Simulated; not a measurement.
# Se4HgIn2, PBE: a self-consistent calculation at fixed positions

Program: an electronic-structure code (development build), plane waves with its own PAW datasets. The cell matches entry 1537377 of the Crystallography Open Database, at 0.988 times its volume per atom.

## Input

Lengths are in Å, energies in eV and positions fractional. Keys for the starting density, mixing and convergence are left out.

```yaml
crystal:
  lattice:
    - [0.0, 5.740607, 0.0]
    - [5.740607, 0.0, 0.0]
    - [2.870304, 2.870304, -5.876055]
  atoms:
    - { symbol: Se, position: [0.367, 0.407, 0.726] }
    - { symbol: Se, position: [0.593, 0.093, 0.274] }
    - { symbol: Se, position: [0.907, 0.867, 0.726] }
    - { symbol: Se, position: [0.133, 0.633, 0.274] }
    - { symbol: Hg, position: [0.0, 0.0, 0.0] }
    - { symbol: In, position: [0.75, 0.25, 0.5] }
    - { symbol: In, position: [0.5, 0.5, 0.0] }
kpoints:
  mp_grid: { grid: [4, 4, 3], shift: [0.5, 0.5, 0.0] }
magnetization:
  spin_polarized: false
scf:
  occupations: { method: fermi_dirac }
  lower_state_search: "off"
hamiltonian:
  pseudopotentials: { kind: paw }
  xc: pbe
basis:
  ecutwfc: 420
```

## Result

- Free energy: -46888.3933 eV per cell, -6698.3419 eV per atom (its zero depends on the PAW datasets)
- Energy extrapolated to zero smearing: -46888.3932 eV per cell
- Valence electrons: 110
- k-points at the start of the run: 24
- Spin: not polarised

Electrons near each atom are the smooth valence density's integral over a sphere (radii in Å: Se 1.40, Hg 1.40, In 1.40). The spheres may overlap, only waves up to 11 Å⁻¹ are summed, and the values aren't ionic charges.

| Atom | Electrons |
|---|---|
| Se 1 | 15.06 |
| Se 2 | 15.06 |
| Se 3 | 15.06 |
| Se 4 | 15.06 |
| Hg 5 | 18.69 |
| In 6 | 11.57 |
| In 7 | 11.51 |

Long-wave Fourier components of the smooth valence density, as its integral over the cell times exp(-iG·r), in electrons:

| h k l | d, Å | Re | Im |
|---|---|---|---|
| 0 0 1 | 5.876 | 8.80 | 0.00 |
| 0 1 0 | 5.158 | 6.35 | -5.11 |
| 0 1 1 | 5.158 | 6.35 | 5.11 |
| 1 0 1 | 5.158 | 6.35 | -5.11 |
| 1 0 0 | 5.158 | 6.35 | 5.11 |
| 1 1 1 | 4.059 | 14.3 | 0.00 |
| 1 -1 0 | 4.059 | 14.3 | 0.00 |
| 1 1 2 | 3.340 | 30.1 | -45.3 |
| 1 1 0 | 3.340 | 30.1 | 45.3 |
| 1 -1 1 | 3.340 | 30.1 | 45.3 |
| 1 -1 -1 | 3.340 | 30.1 | -45.3 |
| 0 1 2 | 3.236 | 5.28 | -10.9 |
| 1 0 2 | 3.236 | 5.28 | 10.9 |
| 0 1 -1 | 3.236 | 5.28 | 10.9 |

This state isn't known to be the ground state.
